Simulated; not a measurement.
# AuCrS2, HSE06: a self-consistent calculation at fixed positions

Program: an electronic-structure code (development build), plane waves with its own PAW datasets. The cell is strained, with displaced atoms. It was generated, and needn't be a real material.

## Input

Lengths are in Å, energies in eV and positions fractional. Keys for the starting density, mixing and convergence are left out.

```yaml
crystal:
  lattice:
    - [1.729202, 2.864604, 0.015944]
    - [-1.763919, 2.884648, 0.065504]
    - [-1.854166, 1.064838, 7.286027]
  atoms:
    - { symbol: Au, position: [0.827343, 0.352101, 0.500633] }
    - { symbol: Cr, position: [0.33573, 0.343646, 0.996718], spin: 3.0 }
    - { symbol: S, position: [0.937588, 0.11341, 0.818464] }
    - { symbol: S, position: [0.729642, 0.542908, 0.181705] }
kpoints:
  mp_grid: { grid: [4, 4, 2], shift: [0, 0, 0] }
magnetization:
  spin_polarized: true
scf:
  occupations: { method: cold, width: 0.0877 }
hamiltonian:
  pseudopotentials: { kind: paw }
  xc: hse06
basis:
  ecutwfc: 420
```

## Result

The hybrid ran on the mesh above. Its free energy and density were then corrected to a 6×6×3 mesh, by adding the change that a PBE run showed between the two meshes.

- Free energy: -18336.8325 eV per cell, -4584.2081 eV per atom (its zero depends on the PAW datasets)
- Valence electrons: 45
- k-points at the start of the run: 20
- Spin: collinear
- Total spin moment of the cell: about 3.0 μB

Electrons near each atom are the smooth valence density's integral over a sphere (radii in Å: Au 1.40, Cr 1.40, S 1.32). The spheres may overlap, only waves up to 11 Å⁻¹ are summed, and the values aren't ionic charges. The spin moments are the program's own, from other spheres that don't overlap.

| Atom | Electrons | Spin moment, μB |
|---|---|---|
| Au 1 | 17.90 | 0.00 |
| Cr 2 | 13.56 | 2.72 |
| S 3 | 5.64 | -0.06 |
| S 4 | 5.60 | -0.06 |

Long-wave Fourier components of the smooth valence density, as its integral over the cell times exp(-iG·r), in electrons:

| h k l | d, Å | Re | Im |
|---|---|---|---|
| 0 0 1 | 7.243 | -0.16 | 0.33 |
| 0 0 2 | 3.622 | 19.4 | 0.32 |
| 0 1 1 | 2.987 | 3.95 | 5.11 |
| 1 0 0 | 2.938 | 2.65 | 5.70 |
| 1 0 -1 | 2.872 | -10.6 | -18.6 |
| 0 1 0 | 2.863 | -12.2 | -17.4 |
| 1 1 0 | 2.839 | 2.81 | -4.98 |
| 1 1 1 | 2.797 | -9.27 | 18.9 |
| 0 1 2 | 2.669 | -9.04 | -12.4 |
| 1 0 1 | 2.595 | -7.20 | -13.2 |
| 1 1 -1 | 2.512 | -5.87 | 13.5 |
| 1 0 -2 | 2.463 | -1.69 | -1.14 |
| 1 1 2 | 2.428 | -1.44 | 1.27 |
| 0 1 -1 | 2.425 | -0.47 | -1.79 |

This state isn't known to be the ground state. A hybrid can settle in a wrong state on a partly filled d or f shell, so these values are doubtful.
